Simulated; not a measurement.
# NaHF2, PBE: a self-consistent calculation at fixed positions

Program: an electronic-structure code (development build), plane waves with its own PAW datasets. The cell matches entry 1010284 of the Crystallography Open Database, at 1.043 times its volume per atom.

## Input

Lengths are in Å, energies in eV and positions fractional. Keys for the starting density, mixing and convergence are left out.

```yaml
crystal:
  lattice:
    - [1.19991, -3.294029, 0.0]
    - [0.0, 1.865552, -2.968186]
    - [3.921498, 3.294029, 0.0]
  atoms:
    - { symbol: Na, position: [0.0, 0.0, 0.0] }
    - { symbol: H, position: [0.5, 0.5, 0.5] }
    - { symbol: F, position: [0.41, 0.59, 0.23] }
    - { symbol: F, position: [0.59, 0.41, 0.77] }
kpoints:
  mp_grid: { grid: [6, 6, 4], shift: [0.5, 0.5, 0.0] }
magnetization:
  spin_polarized: false
scf:
  occupations: { method: fermi_dirac }
  lower_state_search: "off"
hamiltonian:
  pseudopotentials: { kind: paw }
  xc: pbe
basis:
  ecutwfc: 420
```

## Result

- Free energy: -3122.1442 eV per cell, -780.5361 eV per atom (its zero depends on the PAW datasets)
- Energy extrapolated to zero smearing: -3122.1442 eV per cell
- Valence electrons: 24
- k-points at the start of the run: 45
- Spin: not polarised

Electrons near each atom are the smooth valence density's integral over a sphere (radii in Å: Na 1.40, H 0.66, F 0.96). The spheres may overlap, only waves up to 11 Å⁻¹ are summed, and the values aren't ionic charges.

| Atom | Electrons |
|---|---|
| Na 1 | 8.42 |
| H 2 | 0.63 |
| F 3 | 6.72 |
| F 4 | 6.72 |

Long-wave Fourier components of the smooth valence density, as its integral over the cell times exp(-iG·r), in electrons:

| h k l | d, Å | Re | Im |
|---|---|---|---|
| 0 0 1 | 4.705 | 8.65 | 0.00 |
| 0 1 0 | 2.968 | -3.06 | 0.00 |
| 1 0 0 | 2.968 | -3.06 | 0.00 |
| 1 -1 -1 | 2.968 | -3.06 | 0.00 |
| 0 1 1 | 2.789 | 11.4 | 0.00 |
| 1 0 -1 | 2.789 | 11.4 | 0.00 |
| 1 -1 0 | 2.789 | 11.4 | 0.00 |
| 0 0 2 | 2.352 | -2.84 | 0.00 |
| 0 1 -1 | 2.301 | 0.37 | 0.00 |
| 1 -1 -2 | 2.301 | 0.37 | 0.00 |
| 1 0 1 | 2.301 | 0.37 | 0.00 |
| 1 0 -2 | 2.067 | 13.1 | 0.00 |
| 0 1 2 | 2.067 | 13.1 | 0.00 |
| 1 -1 1 | 2.067 | 13.1 | 0.00 |

This state isn't known to be the ground state.
